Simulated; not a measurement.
# Ca10Zn6, r2SCAN: a self-consistent calculation at fixed positions

Program: an electronic-structure code (development build), plane waves with its own PAW datasets. The cell is a known structure type with other elements put in, at an estimated volume. It was generated, and needn't be a real material.

## Input

Lengths are in Å, energies in eV and positions fractional. Keys for the starting density, mixing and convergence are left out.

```yaml
crystal:
  lattice:
    - [8.441915, 0.0, 0.0]
    - [-4.220958, 7.310915, 0.0]
    - [0.0, 0.0, 6.566994]
  atoms:
    - { symbol: Ca, position: [0.2525, 0.0, 0.25] }
    - { symbol: Ca, position: [0.2525, 0.2525, 0.75] }
    - { symbol: Ca, position: [0.0, 0.2525, 0.25] }
    - { symbol: Ca, position: [0.7475, 0.0, 0.75] }
    - { symbol: Ca, position: [0.7475, 0.7475, 0.25] }
    - { symbol: Ca, position: [0.0, 0.7475, 0.75] }
    - { symbol: Zn, position: [0.61089, 0.0, 0.25] }
    - { symbol: Zn, position: [0.61089, 0.61089, 0.75] }
    - { symbol: Zn, position: [0.0, 0.61089, 0.25] }
    - { symbol: Zn, position: [0.38911, 0.0, 0.75] }
    - { symbol: Zn, position: [0.38911, 0.38911, 0.25] }
    - { symbol: Zn, position: [0.0, 0.38911, 0.75] }
    - { symbol: Ca, position: [0.3333, 0.6667, 0.0] }
    - { symbol: Ca, position: [0.6666, 0.3333, 0.5] }
    - { symbol: Ca, position: [0.6667, 0.3333, 0.0] }
    - { symbol: Ca, position: [0.3334, 0.6667, 0.5] }
kpoints:
  mp_grid: { grid: [3, 3, 3], shift: [0.0, 0.0, 0.5] }
magnetization:
  spin_polarized: false
scf:
  occupations: { method: fermi_dirac, width: 0.0742 }
  lower_state_search: "off"
hamiltonian:
  pseudopotentials: { kind: paw }
  xc: r2scan
basis:
  ecutwfc: 500
```

## Result

- Free energy: -38171.5286 eV per cell, -2385.7205 eV per atom (its zero depends on the PAW datasets)
- Energy extrapolated to zero smearing: -38171.4017 eV per cell
- Valence electrons: 172
- k-points at the start of the run: 10
- Spin: not polarised

Electrons near each atom are the smooth valence density's integral over a sphere (radii in Å: Ca 1.40, Zn 1.40). The spheres may overlap, only waves up to 11 Å⁻¹ are summed, and the values aren't ionic charges.

| Atom | Electrons |
|---|---|
| Ca 1 | 8.43 |
| Ca 2 | 8.43 |
| Ca 3 | 8.43 |
| Ca 4 | 8.43 |
| Ca 5 | 8.43 |
| Ca 6 | 8.43 |
| Zn 7 | 11.26 |
| Zn 8 | 11.26 |
| Zn 9 | 11.26 |
| Zn 10 | 11.26 |
| Zn 11 | 11.26 |
| Zn 12 | 11.26 |
| Ca 13 | 8.52 |
| Ca 14 | 8.52 |
| Ca 15 | 8.52 |
| Ca 16 | 8.52 |

Long-wave Fourier components of the smooth valence density, as its integral over the cell times exp(-iG·r), in electrons:

| h k l | d, Å | Re | Im |
|---|---|---|---|
| 0 1 0 | 7.311 | -12.6 | 0.00 |
| 1 -1 0 | 7.311 | -12.6 | 0.00 |
| 1 0 0 | 7.311 | -12.6 | 0.00 |
| 1 -2 0 | 4.221 | -13.1 | 0.00 |
| 1 1 0 | 4.221 | -13.1 | 0.00 |
| 2 -1 0 | 4.221 | -13.1 | 0.00 |
| 0 2 0 | 3.655 | -0.58 | 0.00 |
| 2 -2 0 | 3.655 | -0.57 | 0.00 |
| 2 0 0 | 3.655 | -0.57 | 0.00 |
| 1 -2 1 | 3.551 | 16.2 | 0.00 |
| 1 -2 -1 | 3.551 | -16.2 | 0.00 |
| 1 1 1 | 3.551 | 16.2 | 0.00 |
| 1 1 -1 | 3.551 | -16.2 | 0.00 |
| 2 -1 1 | 3.551 | -16.2 | 0.00 |

This state isn't known to be the ground state.
